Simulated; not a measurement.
# NaRuO2, HSE06: a self-consistent calculation at fixed positions

Program: an electronic-structure code (development build), plane waves with its own PAW datasets. The cell is a known structure type with other elements put in, at an estimated volume. It was generated, and needn't be a real material.

## Input

Lengths are in Å, energies in eV and positions fractional. Keys for the starting density, mixing and convergence are left out.

```yaml
crystal:
  lattice:
    - [0.839656, -2.994176, 0.0]
    - [0.0, 1.614816, -2.657531]
    - [4.918752, 2.994176, 0.0]
  atoms:
    - { symbol: Na, position: [0.0, 0.0, 0.0], spin: 0.0 }
    - { symbol: Ru, position: [0.5, 0.5, 0.5], spin: 2.0 }
    - { symbol: O, position: [0.222, 0.778, 0.666], spin: 0.0 }
    - { symbol: O, position: [0.778, 0.222, 0.334], spin: 0.0 }
kpoints:
  mp_grid: { grid: [7, 7, 4], shift: [0, 0, 0] }
magnetization:
  spin_polarized: true
scf:
  occupations: { method: fermi_dirac }
hamiltonian:
  pseudopotentials: { kind: paw }
  xc: hse06
basis:
  ecutwfc: 420
```

## Result

- Free energy: -8500.7222 eV per cell, -2125.1805 eV per atom (its zero depends on the PAW datasets)
- Energy extrapolated to zero smearing: -8500.7221 eV per cell
- Valence electrons: 37
- k-points at the start of the run: 60
- Spin: collinear
- Total spin moment of the cell: about 1.0 μB

Electrons near each atom are the smooth valence density's integral over a sphere (radii in Å: Na 1.40, Ru 1.40, O 0.95). The spheres may overlap, only waves up to 11 Å⁻¹ are summed, and the values aren't ionic charges. The spin moments are the program's own, from other spheres that don't overlap.

| Atom | Electrons | Spin moment, μB |
|---|---|---|
| Na 1 | 8.29 | 0.00 |
| Ru 2 | 15.76 | 0.64 |
| O 3 | 5.80 | 0.06 |
| O 4 | 5.80 | 0.06 |

Long-wave Fourier components of the smooth valence density, as its integral over the cell times exp(-iG·r), in electrons:

| h k l | d, Å | Re | Im |
|---|---|---|---|
| 0 0 1 | 5.471 | -11.1 | 0.00 |
| 0 0 2 | 2.736 | 10.8 | 0.00 |
| 0 1 0 | 2.658 | -0.77 | 0.00 |
| 1 0 0 | 2.658 | -0.77 | 0.00 |
| 1 -1 -1 | 2.658 | -0.85 | 0.00 |
| 0 1 1 | 2.559 | 6.86 | 0.00 |
| 1 -1 0 | 2.559 | 6.93 | 0.00 |
| 1 0 -1 | 2.559 | 6.86 | 0.00 |
| 0 1 -1 | 2.252 | 18.1 | 0.00 |
| 1 0 1 | 2.252 | 18.1 | 0.00 |
| 1 -1 -2 | 2.252 | 18.2 | 0.00 |
| 0 1 2 | 2.082 | 4.17 | 0.00 |
| 1 -1 1 | 2.082 | 4.07 | 0.00 |
| 1 0 -2 | 2.082 | 4.17 | 0.00 |

This state isn't known to be the ground state.
